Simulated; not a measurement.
# O6Ba2MoMn, a composed functional +U: a self-consistent calculation at fixed positions

Program: an electronic-structure code (development build), plane waves with its own PAW datasets. The cell is a slab in vacuum. It was generated, and needn't be a real material.

## Input

Lengths are in Å, energies in eV and positions fractional. Keys for the starting density, mixing and convergence are left out.

```yaml
crystal:
  lattice:
    - [5.776471, 0.0, 0.0]
    - [2.90889, 5.034997, 0.0]
    - [0.0, 0.0, 20.58399782]
  atoms:
    - { symbol: O, position: [0.93721, 0.475169, 0.53360081] }
    - { symbol: O, position: [0.460667, 0.955786, 0.53435062] }
    - { symbol: O, position: [0.295881, 0.764074, 0.41407797] }
    - { symbol: O, position: [0.791744, 0.289983, 0.41294214] }
    - { symbol: O, position: [0.315238, 0.300814, 0.41437103] }
    - { symbol: O, position: [0.930601, 0.954096, 0.53570002] }
    - { symbol: Ba, position: [0.454697, 0.466209, 0.53309015] }
    - { symbol: Ba, position: [0.788603, 0.803531, 0.41700245] }
    - { symbol: Mo, position: [0.791445, 0.754474, 0.58705787] }
    - { symbol: Mn, position: [0.094664, 0.154603, 0.47190726] }
kpoints:
  mp_grid: { grid: [4, 4, 1], shift: [0.5, 0.5, 0.0] }
magnetization:
  spin_polarized: false
scf:
  occupations: { method: fermi_dirac, width: 0.0158 }
  lower_state_search: "off"
hamiltonian:
  pseudopotentials: { kind: paw }
  xc: { exchange: { b88: 0.37, pbe: 0.63 }, correlation: pbesol }
  hubbard:
    projectors: all-electron-ortho-atomic
    sites: [{ species: Mo, l: d, u_eff: 1.74 }]
efield:
  axis: 3
  dipole_correction: true
basis:
  ecutwfc: 420
```

## Result

- Free energy: -24223.0843 eV per cell, -2422.3084 eV per atom (its zero depends on the PAW datasets)
- Energy extrapolated to zero smearing: -24223.0794 eV per cell
- Valence electrons: 85
- k-points at the start of the run: 8
- Spin: not polarised

Electrons near each atom are the smooth valence density's integral over a sphere (radii in Å: O 0.95, Ba 1.40, Mo 1.40, Mn 1.40). The spheres may overlap, only waves up to 11 Å⁻¹ are summed, and the values aren't ionic charges.

| Atom | Electrons |
|---|---|
| O 1 | 5.74 |
| O 2 | 5.58 |
| O 3 | 5.37 |
| O 4 | 5.43 |
| O 5 | 5.38 |
| O 6 | 5.58 |
| Ba 7 | 7.37 |
| Ba 8 | 7.34 |
| Mo 9 | 13.10 |
| Mn 10 | 14.37 |

Eigenvalues of the Hubbard occupation matrices (for one spin):

- Mo 9 4d: 0.30 0.33 0.41 0.45 0.85

Long-wave Fourier components of the smooth valence density, as its integral over the cell times exp(-iG·r), in electrons:

| h k l | d, Å | Re | Im |
|---|---|---|---|
| 0 0 1 | 20.584 | -77.2 | -3.77 |
| 0 0 2 | 10.292 | 56.5 | 5.86 |
| 0 0 3 | 6.861 | -30.2 | -5.09 |
| 0 0 4 | 5.146 | 6.07 | 1.38 |
| 0 1 0 | 5.035 | 5.95 | 2.22 |
| 1 1 0 | 5.019 | -9.50 | -6.26 |
| 1 0 0 | 5.002 | 11.1 | 5.69 |
| 0 1 1 | 4.891 | -13.3 | -1.44 |
| 0 1 -1 | 4.891 | 1.49 | 0.20 |
| 1 1 1 | 4.877 | 5.18 | 0.98 |
| 1 1 -1 | 4.877 | 10.9 | 12.6 |
| 1 0 1 | 4.860 | -17.2 | -4.08 |
| 1 0 -1 | 4.860 | -4.03 | -3.94 |
| 0 1 2 | 4.523 | 18.6 | -1.82 |

This state isn't known to be the ground state.
